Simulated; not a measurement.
# C2Mo6, r2SCAN: a self-consistent calculation at fixed positions

Program: an electronic-structure code (development build), plane waves with its own PAW datasets. The cell is a known structure type with other elements put in, at an estimated volume. It was generated, and needn't be a real material.

## Input

Lengths are in Å, energies in eV and positions fractional. Keys for the starting density, mixing and convergence are left out.

```yaml
crystal:
  lattice:
    - [4.778825, 0.0, 0.0]
    - [0.0, 4.778825, 0.0]
    - [0.0, 0.0, 4.778825]
  atoms:
    - { symbol: C, position: [0.0, 0.0, 0.0] }
    - { symbol: C, position: [0.5, 0.5, 0.5] }
    - { symbol: Mo, position: [0.25, 0.0, 0.5] }
    - { symbol: Mo, position: [0.5, 0.75, 0.0] }
    - { symbol: Mo, position: [0.75, 0.0, 0.5] }
    - { symbol: Mo, position: [0.5, 0.25, 0.0] }
    - { symbol: Mo, position: [0.0, 0.5, 0.75] }
    - { symbol: Mo, position: [0.0, 0.5, 0.25] }
kpoints:
  mp_grid: { grid: [4, 4, 4], shift: [0.5, 0.5, 0.5] }
magnetization:
  spin_polarized: false
scf:
  occupations: { method: fermi_dirac }
  lower_state_search: "off"
hamiltonian:
  pseudopotentials: { kind: paw }
  xc: r2scan
basis:
  ecutwfc: 500
```

## Result

- Free energy: -30302.3299 eV per cell, -3787.7912 eV per atom (its zero depends on the PAW datasets)
- Energy extrapolated to zero smearing: -30302.2820 eV per cell
- Valence electrons: 92
- k-points at the start of the run: 4
- Spin: not polarised

Electrons near each atom are the smooth valence density's integral over a sphere (radii in Å: C 1.06, Mo 1.40). The spheres may overlap, only waves up to 11 Å⁻¹ are summed, and the values aren't ionic charges.

| Atom | Electrons |
|---|---|
| C 1 | 3.38 |
| C 2 | 3.38 |
| Mo 3 | 12.99 |
| Mo 4 | 12.99 |
| Mo 5 | 12.99 |
| Mo 6 | 12.99 |
| Mo 7 | 12.99 |
| Mo 8 | 12.99 |

Long-wave Fourier components of the smooth valence density, as its integral over the cell times exp(-iG·r), in electrons:

| h k l | d, Å | Re | Im |
|---|---|---|---|
| 0 1 1 | 3.379 | -12.2 | 0.00 |
| 0 1 -1 | 3.379 | -12.2 | 0.00 |
| 1 0 1 | 3.379 | -12.2 | 0.00 |
| 1 0 -1 | 3.379 | -12.2 | 0.00 |
| 1 1 0 | 3.379 | -12.2 | 0.00 |
| 1 -1 0 | 3.379 | -12.2 | 0.00 |
| 0 0 2 | 2.389 | 15.1 | 0.00 |
| 0 2 0 | 2.389 | 15.1 | 0.00 |
| 2 0 0 | 2.389 | 15.1 | 0.00 |
| 0 1 2 | 2.137 | 19.4 | 0.00 |
| 0 1 -2 | 2.137 | 19.4 | 0.00 |
| 0 2 1 | 2.137 | -19.4 | 0.00 |
| 0 2 -1 | 2.137 | -19.4 | 0.00 |
| 1 0 2 | 2.137 | -19.4 | 0.00 |

This state isn't known to be the ground state.
